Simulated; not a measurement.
# Sb4Cu2Pr2, PBE: a self-consistent calculation at fixed positions

Program: an electronic-structure code (development build), plane waves with its own PAW datasets. The cell is disordered. It was generated, and needn't be a real material.

## Input

Lengths are in Å, energies in eV and positions fractional. Keys for the starting density, mixing and convergence are left out.

```yaml
crystal:
  lattice:
    - [6.294453, -0.527908, -1.150408]
    - [1.139882, 4.484319, -0.245444]
    - [-0.591333, 0.205797, 7.459738]
  atoms:
    - { symbol: Sb, position: [0.914003, 0.2415, 0.970035] }
    - { symbol: Sb, position: [0.07903, 0.548761, 0.738379] }
    - { symbol: Cu, position: [0.308147, 0.43088, 0.282192] }
    - { symbol: Cu, position: [0.90585, 0.758302, 0.166342] }
    - { symbol: Pr, position: [0.40559, 0.960742, 0.972688] }
    - { symbol: Pr, position: [0.631984, 0.868263, 0.463273] }
    - { symbol: Sb, position: [0.513109, 0.415905, 0.71455] }
    - { symbol: Sb, position: [0.03397, 0.17132, 0.431712] }
kpoints:
  mp_grid: { grid: [3, 4, 3], shift: [0.5, 0.5, 0.0] }
magnetization:
  spin_polarized: false
scf:
  occupations: { method: fermi_dirac }
  lower_state_search: "off"
hamiltonian:
  pseudopotentials: { kind: paw }
  xc: pbe
basis:
  ecutwfc: 420
```

## Result

- Free energy: -53056.9848 eV per cell, -6632.1231 eV per atom (its zero depends on the PAW datasets)
- Energy extrapolated to zero smearing: -53056.4899 eV per cell
- Valence electrons: 124
- k-points at the start of the run: 18
- Spin: not polarised

Electrons near each atom are the smooth valence density's integral over a sphere (radii in Å: Sb 1.40, Cu 1.40, Pr 1.40). The spheres may overlap, only waves up to 11 Å⁻¹ are summed, and the values aren't ionic charges.

| Atom | Electrons |
|---|---|
| Sb 1 | 13.14 |
| Sb 2 | 13.23 |
| Cu 3 | 18.27 |
| Cu 4 | 18.36 |
| Pr 5 | 10.44 |
| Pr 6 | 10.43 |
| Sb 7 | 13.26 |
| Sb 8 | 13.07 |

Long-wave Fourier components of the smooth valence density, as its integral over the cell times exp(-iG·r), in electrons:

| h k l | d, Å | Re | Im |
|---|---|---|---|
| 0 0 1 | 7.232 | 2.55 | -10.5 |
| 1 0 0 | 6.118 | 15.1 | -6.00 |
| 1 0 -1 | 5.397 | 10.6 | 15.2 |
| 0 1 0 | 4.565 | -15.1 | -5.99 |
| 1 0 1 | 4.176 | 5.37 | -4.42 |
| 1 1 0 | 3.988 | -10.9 | 17.4 |
| 0 1 -1 | 3.863 | -3.96 | 12.3 |
| 0 1 1 | 3.858 | 12.5 | -2.47 |
| 1 1 -1 | 3.769 | -13.9 | -13.4 |
| 0 0 2 | 3.616 | -12.5 | 3.65 |
| 1 0 -2 | 3.531 | -7.73 | 21.1 |
| 1 -1 0 | 3.400 | 14.9 | 14.9 |
| 1 1 1 | 3.269 | 13.4 | 8.10 |
| 1 -1 -1 | 3.258 | -21.5 | 11.2 |

This state isn't known to be the ground state.
